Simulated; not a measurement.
# Nb2Br8, PBE: a self-consistent calculation at fixed positions

Program: an electronic-structure code (development build), plane waves with its own PAW datasets. The cell is strained, with displaced atoms. It was generated, and needn't be a real material.

## Input

Lengths are in Å, energies in eV and positions fractional. Keys for the starting density, mixing and convergence are left out.

```yaml
crystal:
  lattice:
    - [-0.025374, 6.916381, -0.067655]
    - [4.069976, -3.516829, 4.576398]
    - [4.330833, 3.486404, -4.515395]
  atoms:
    - { symbol: Nb, position: [0.219402, 0.000531, 0.004392] }
    - { symbol: Nb, position: [0.788397, 0.992327, 0.001154] }
    - { symbol: Br, position: [0.206315, 0.268263, 0.843219] }
    - { symbol: Br, position: [0.791693, 0.743762, 0.164336] }
    - { symbol: Br, position: [0.301367, 0.737588, 0.690159] }
    - { symbol: Br, position: [0.249299, 0.266094, 0.303524] }
    - { symbol: Br, position: [0.698792, 0.239657, 0.298931] }
    - { symbol: Br, position: [0.752996, 0.736291, 0.694828] }
    - { symbol: Br, position: [0.697078, 0.222777, 0.826368] }
    - { symbol: Br, position: [0.308212, 0.788005, 0.174767] }
kpoints:
  mp_grid: { grid: [4, 3, 3], shift: [0.0, 0.5, 0.5] }
magnetization:
  spin_polarized: false
scf:
  occupations: { method: fermi_dirac }
  lower_state_search: "off"
hamiltonian:
  pseudopotentials: { kind: paw }
  xc: pbe
basis:
  ecutwfc: 420
```

## Result

- Free energy: -31377.6103 eV per cell, -3137.7610 eV per atom (its zero depends on the PAW datasets)
- Energy extrapolated to zero smearing: -31377.6060 eV per cell
- Valence electrons: 82
- k-points at the start of the run: 19
- Spin: not polarised

Electrons near each atom are the smooth valence density's integral over a sphere (radii in Å: Nb 1.40, Br 1.40). The spheres may overlap, only waves up to 11 Å⁻¹ are summed, and the values aren't ionic charges.

| Atom | Electrons |
|---|---|
| Nb 1 | 11.50 |
| Nb 2 | 11.63 |
| Br 3 | 6.23 |
| Br 4 | 6.31 |
| Br 5 | 6.12 |
| Br 6 | 6.16 |
| Br 7 | 6.19 |
| Br 8 | 6.15 |
| Br 9 | 6.15 |
| Br 10 | 6.18 |

Long-wave Fourier components of the smooth valence density, as its integral over the cell times exp(-iG·r), in electrons:

| h k l | d, Å | Re | Im |
|---|---|---|---|
| 0 0 1 | 6.225 | 25.2 | -0.64 |
| 0 1 0 | 6.074 | 21.8 | 0.42 |
| 1 -1 1 | 5.541 | 1.24 | -0.34 |
| 1 0 0 | 5.438 | 0.39 | -0.04 |
| 1 -1 0 | 5.359 | 4.72 | 0.76 |
| 1 0 1 | 5.318 | 4.20 | 0.24 |
| 0 1 -1 | 4.512 | 21.2 | 1.28 |
| 0 1 1 | 4.199 | 16.9 | -1.56 |
| 1 -1 2 | 3.494 | 4.15 | -0.29 |
| 2 -1 1 | 3.458 | -13.2 | 1.70 |
| 1 0 -1 | 3.453 | 4.70 | -0.08 |
| 1 -2 1 | 3.451 | 3.08 | 0.42 |
| 1 1 0 | 3.390 | 1.74 | 0.51 |
| 1 0 2 | 3.361 | 6.05 | -0.45 |

This state isn't known to be the ground state.
